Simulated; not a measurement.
# O3AlTi, r2SCAN: a self-consistent calculation at fixed positions

Program: an electronic-structure code (development build), plane waves with its own PAW datasets. The cell is a known structure type with other elements put in, at an estimated volume. It was generated, and needn't be a real material.

## Input

Lengths are in Å, energies in eV and positions fractional. Keys for the starting density, mixing and convergence are left out.

```yaml
crystal:
  lattice:
    - [3.51281284, 0.0, 0.0]
    - [0.0, 3.51281284, 0.0]
    - [0.0, 0.0, 3.51281284]
  atoms:
    - { symbol: O, position: [0.5, 0.0, 0.0] }
    - { symbol: O, position: [0.0, 0.5, 0.0] }
    - { symbol: O, position: [0.0, 0.0, 0.5] }
    - { symbol: Al, position: [0.0, 0.0, 0.0] }
    - { symbol: Ti, position: [0.5, 0.5, 0.5] }
kpoints:
  mp_grid: { grid: [5, 5, 5], shift: [0.0, 0.0, 0.0] }
magnetization:
  spin_polarized: false
scf:
  occupations: { method: fermi_dirac }
  lower_state_search: "off"
hamiltonian:
  pseudopotentials: { kind: paw }
  xc: r2scan
basis:
  ecutwfc: 500
```

## Result

- Free energy: -4755.0732 eV per cell, -951.0146 eV per atom (its zero depends on the PAW datasets)
- Energy extrapolated to zero smearing: -4755.0148 eV per cell
- Valence electrons: 33
- k-points at the start of the run: 10
- Spin: not polarised

Electrons near each atom are the smooth valence density's integral over a sphere (radii in Å: O 0.95, Al 1.40, Ti 1.40). The spheres may overlap, only waves up to 11 Å⁻¹ are summed, and the values aren't ionic charges.

| Atom | Electrons |
|---|---|
| O 1 | 5.91 |
| O 2 | 5.91 |
| O 3 | 5.91 |
| Al 4 | 6.21 |
| Ti 5 | 10.41 |

Long-wave Fourier components of the smooth valence density, as its integral over the cell times exp(-iG·r), in electrons:

| h k l | d, Å | Re | Im |
|---|---|---|---|
| 0 0 1 | 3.513 | -2.16 | 0.00 |
| 0 1 0 | 3.513 | -2.16 | 0.00 |
| 1 0 0 | 3.513 | -2.16 | 0.00 |
| 0 1 1 | 2.484 | 2.33 | 0.00 |
| 0 1 -1 | 2.484 | 2.33 | 0.00 |
| 1 0 1 | 2.484 | 2.33 | 0.00 |
| 1 0 -1 | 2.484 | 2.33 | 0.00 |
| 1 1 0 | 2.484 | 2.33 | 0.00 |
| 1 -1 0 | 2.484 | 2.33 | 0.00 |
| 1 1 1 | 2.028 | -14.4 | 0.00 |
| 1 1 -1 | 2.028 | -14.4 | 0.00 |
| 1 -1 1 | 2.028 | -14.4 | 0.00 |
| 1 -1 -1 | 2.028 | -14.4 | 0.00 |
| 0 0 2 | 1.756 | 11.5 | 0.00 |

This state isn't known to be the ground state.
